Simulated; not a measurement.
# Hf4Si4Pd4, PBE: a self-consistent calculation at fixed positions

Program: an electronic-structure code (development build), plane waves with its own PAW datasets. The cell is strained, with displaced atoms. It was generated, and needn't be a real material.

## Input

Lengths are in Å, energies in eV and positions fractional. Keys for the starting density, mixing and convergence are left out.

```yaml
crystal:
  lattice:
    - [6.711128, -0.049867, -0.053723]
    - [-0.029404, 3.89276, 0.02431]
    - [-0.06186, 0.047472, 7.74548]
  atoms:
    - { symbol: Hf, position: [0.007251, 0.25351, 0.19968] }
    - { symbol: Hf, position: [0.42308, 0.78407, 0.678096] }
    - { symbol: Hf, position: [0.535458, 0.267083, 0.288665] }
    - { symbol: Hf, position: [0.926123, 0.730001, 0.820525] }
    - { symbol: Si, position: [0.776887, 0.222373, 0.640998] }
    - { symbol: Si, position: [0.729873, 0.748993, 0.131262] }
    - { symbol: Si, position: [0.255653, 0.225432, 0.858193] }
    - { symbol: Si, position: [0.254892, 0.737737, 0.379925] }
    - { symbol: Pd, position: [0.13052, 0.230338, 0.561642] }
    - { symbol: Pd, position: [0.337957, 0.71806, 0.067449] }
    - { symbol: Pd, position: [0.62424, 0.277182, 0.936967] }
    - { symbol: Pd, position: [0.844177, 0.749482, 0.449761] }
kpoints:
  mp_grid: { grid: [3, 5, 3], shift: [0.5, 0.0, 0.5] }
magnetization:
  spin_polarized: false
scf:
  occupations: { method: fermi_dirac }
  lower_state_search: "off"
hamiltonian:
  pseudopotentials: { kind: paw }
  xc: pbe
basis:
  ecutwfc: 420
```

## Result

- Free energy: -93329.1368 eV per cell, -7777.4281 eV per atom (its zero depends on the PAW datasets)
- Energy extrapolated to zero smearing: -93329.0677 eV per cell
- Valence electrons: 192
- k-points at the start of the run: 23
- Spin: not polarised

Electrons near each atom are the smooth valence density's integral over a sphere (radii in Å: Hf 1.40, Si 1.40, Pd 1.40). The spheres may overlap, only waves up to 11 Å⁻¹ are summed, and the values aren't ionic charges.

| Atom | Electrons |
|---|---|
| Hf 1 | 23.88 |
| Hf 2 | 24.02 |
| Hf 3 | 24.00 |
| Hf 4 | 24.01 |
| Si 5 | 3.78 |
| Si 6 | 3.80 |
| Si 7 | 3.70 |
| Si 8 | 3.67 |
| Pd 9 | 17.60 |
| Pd 10 | 17.48 |
| Pd 11 | 17.55 |
| Pd 12 | 17.50 |

Long-wave Fourier components of the smooth valence density, as the integral over the cell of the density times exp(-iG·r), in electrons:

| h k l | d, Å | Re | Im |
|---|---|---|---|
| 0 0 1 | 7.744 | 0.62 | -1.69 |
| 1 0 0 | 6.710 | 0.76 | 2.89 |
| 1 0 -1 | 5.112 | -9.40 | 2.83 |
| 1 0 1 | 5.032 | -3.51 | 5.15 |
| 0 1 0 | 3.892 | -3.80 | -0.36 |
| 0 0 2 | 3.872 | -20.1 | -4.76 |
| 0 1 1 | 3.495 | -54.6 | 3.15 |
| 0 1 -1 | 3.461 | 38.1 | -7.30 |
| 1 -1 0 | 3.389 | -3.20 | -4.05 |
| 1 0 -2 | 3.377 | 38.9 | -5.07 |
| 2 0 0 | 3.355 | 40.0 | 18.7 |
| 1 1 0 | 3.345 | 2.96 | -3.42 |
| 1 0 2 | 3.331 | -35.0 | 0.86 |
| 1 -1 -1 | 3.126 | -26.6 | -3.67 |

This state isn't known to be the ground state.
